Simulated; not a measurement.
# Li2PdTl, a composed functional: a self-consistent calculation at fixed positions

Program: an electronic-structure code (development build), plane waves with its own PAW datasets. The cell is a known structure type with other elements put in, then strained and with its atoms displaced. It was generated, and needn't be a real material.

## Input

Lengths are in Å, energies in eV and positions fractional. Keys for the starting density, mixing and convergence are left out.

```yaml
crystal:
  lattice:
    - [0.012959, 3.150522, 3.173298]
    - [3.12224, 0.041272, 3.144985]
    - [3.1077, 3.10767, 0.055811]
  atoms:
    - { symbol: Li, position: [0.2092, 0.268038, 0.287884] }
    - { symbol: Pd, position: [0.785, 0.722189, 0.685356], spin: 1.0 }
    - { symbol: Li, position: [0.453105, 0.51347, 0.493289] }
    - { symbol: Tl, position: [0.058939, 0.97131, 0.969134] }
kpoints:
  mp_grid: { grid: [3, 3, 3], shift: [0, 0, 0] }
magnetization:
  spin_polarized: true
scf:
  occupations: { method: methfessel_paxton, width: 0.0543 }
hamiltonian:
  pseudopotentials: { kind: paw }
  xc: { exchange: pbesol, correlation: pbesol, exx: { coeff: 0.245 } }
basis:
  ecutwfc: 420
```

## Result

The hybrid ran on the mesh above. Its free energy and density were then corrected to a 5×5×5 mesh, by adding the change that a PBEsol run showed between the two meshes.

- Free energy: -18671.7873 eV per cell, -4667.9468 eV per atom (its zero depends on the PAW datasets)
- Valence electrons: 37
- k-points at the start of the run: 14
- Spin: collinear, with every site's spin moment under 0.01 μB

Electrons near each atom are the smooth valence density's integral over a sphere (radii in Å: Li 1.40, Pd 1.40, Tl 1.40). The spheres may overlap, only waves up to 11 Å⁻¹ are summed, and the values aren't ionic charges.

| Atom | Electrons |
|---|---|
| Li 1 | 3.04 |
| Pd 2 | 17.50 |
| Li 3 | 2.96 |
| Tl 4 | 11.58 |

Long-wave Fourier components of the smooth valence density, as its integral over the cell times exp(-iG·r), in electrons:

| h k l | d, Å | Re | Im |
|---|---|---|---|
| 1 1 1 | 3.640 | 11.2 | -10.9 |
| 1 0 0 | 3.620 | 9.17 | 7.38 |
| 0 1 0 | 3.577 | 3.43 | 12.6 |
| 0 0 1 | 3.554 | 0.17 | 11.6 |
| 1 1 0 | 3.130 | -5.00 | -0.69 |
| 0 1 1 | 3.108 | -3.24 | -3.41 |
| 1 0 1 | 3.108 | -4.86 | -2.88 |
| 2 1 1 | 2.236 | 15.7 | 0.60 |
| 1 2 1 | 2.216 | 14.9 | 5.13 |
| 1 -1 0 | 2.198 | 14.5 | -4.46 |
| 1 1 2 | 2.197 | 13.4 | 6.68 |
| 1 0 -1 | 2.196 | 13.4 | -6.20 |
| 0 1 -1 | 2.176 | 15.6 | -1.98 |
| 2 2 1 | 1.904 | 0.03 | 3.77 |

This state isn't known to be the ground state.
